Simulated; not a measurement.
# NdSe, r2SCAN: a self-consistent calculation at fixed positions

Program: an electronic-structure code (development build), plane waves with its own PAW datasets. The cell is a known structure type with other elements put in, at an estimated volume. It was generated, and needn't be a real material.

## Input

Lengths are in Å, energies in eV and positions fractional. Keys for the starting density, mixing and convergence are left out.

```yaml
crystal:
  lattice:
    - [0.0, 3.06245653, 3.06245653]
    - [3.06245653, 0.0, 3.06245653]
    - [3.06245653, 3.06245653, 0.0]
  atoms:
    - { symbol: Nd, position: [0.0, 0.0, 0.0], spin: 4.0 }
    - { symbol: Se, position: [0.5, 0.5, 0.5] }
kpoints:
  mp_grid: { grid: [5, 5, 5], shift: [0.0, 0.0, 0.0] }
magnetization:
  spin_polarized: true
scf:
  occupations: { method: fermi_dirac, width: 0.0427 }
hamiltonian:
  pseudopotentials: { kind: paw }
  xc: r2scan
basis:
  ecutwfc: 500
```

## Result

- Free energy: -12828.0937 eV per cell, -6414.0468 eV per atom (its zero depends on the PAW datasets)
- Energy extrapolated to zero smearing: -12828.0863 eV per cell
- Valence electrons: 30
- k-points at the start of the run: 63 (the crystal's symmetry wasn't imposed)
- Spin: collinear
- Total spin moment of the cell: about 3.9 μB

Electrons near each atom are the smooth valence density's integral over a sphere (radii in Å: Nd 1.40, Se 1.40). The spheres may overlap, only waves up to 11 Å⁻¹ are summed, and the values aren't ionic charges. The spin moments are the program's own, from other spheres that don't overlap.

| Atom | Electrons | Spin moment, μB |
|---|---|---|
| Nd 1 | 11.57 | 3.64 |
| Se 2 | 15.14 | -0.04 |

Long-wave Fourier components of the smooth valence density, as its integral over the cell times exp(-iG·r), in electrons:

| h k l | d, Å | Re | Im |
|---|---|---|---|
| 0 0 1 | 3.536 | -4.13 | 0.00 |
| 0 1 0 | 3.536 | -4.13 | 0.00 |
| 1 0 0 | 3.536 | -4.13 | 0.00 |
| 1 1 1 | 3.536 | -4.13 | 0.00 |
| 0 1 1 | 3.062 | 17.9 | 0.00 |
| 1 0 1 | 3.062 | 17.9 | 0.00 |
| 1 1 0 | 3.062 | 17.9 | 0.00 |
| 0 1 -1 | 2.166 | 12.4 | 0.00 |
| 1 0 -1 | 2.166 | 12.3 | 0.00 |
| 1 1 2 | 2.166 | 12.3 | 0.00 |
| 1 2 1 | 2.166 | 12.4 | 0.00 |
| 1 -1 0 | 2.166 | 12.4 | 0.00 |
| 2 1 1 | 2.166 | 12.3 | 0.00 |
| 1 1 -1 | 1.847 | -4.41 | 0.00 |

This state isn't known to be the ground state. An open f shell has many self-consistent states, and a run often ends in a higher one.
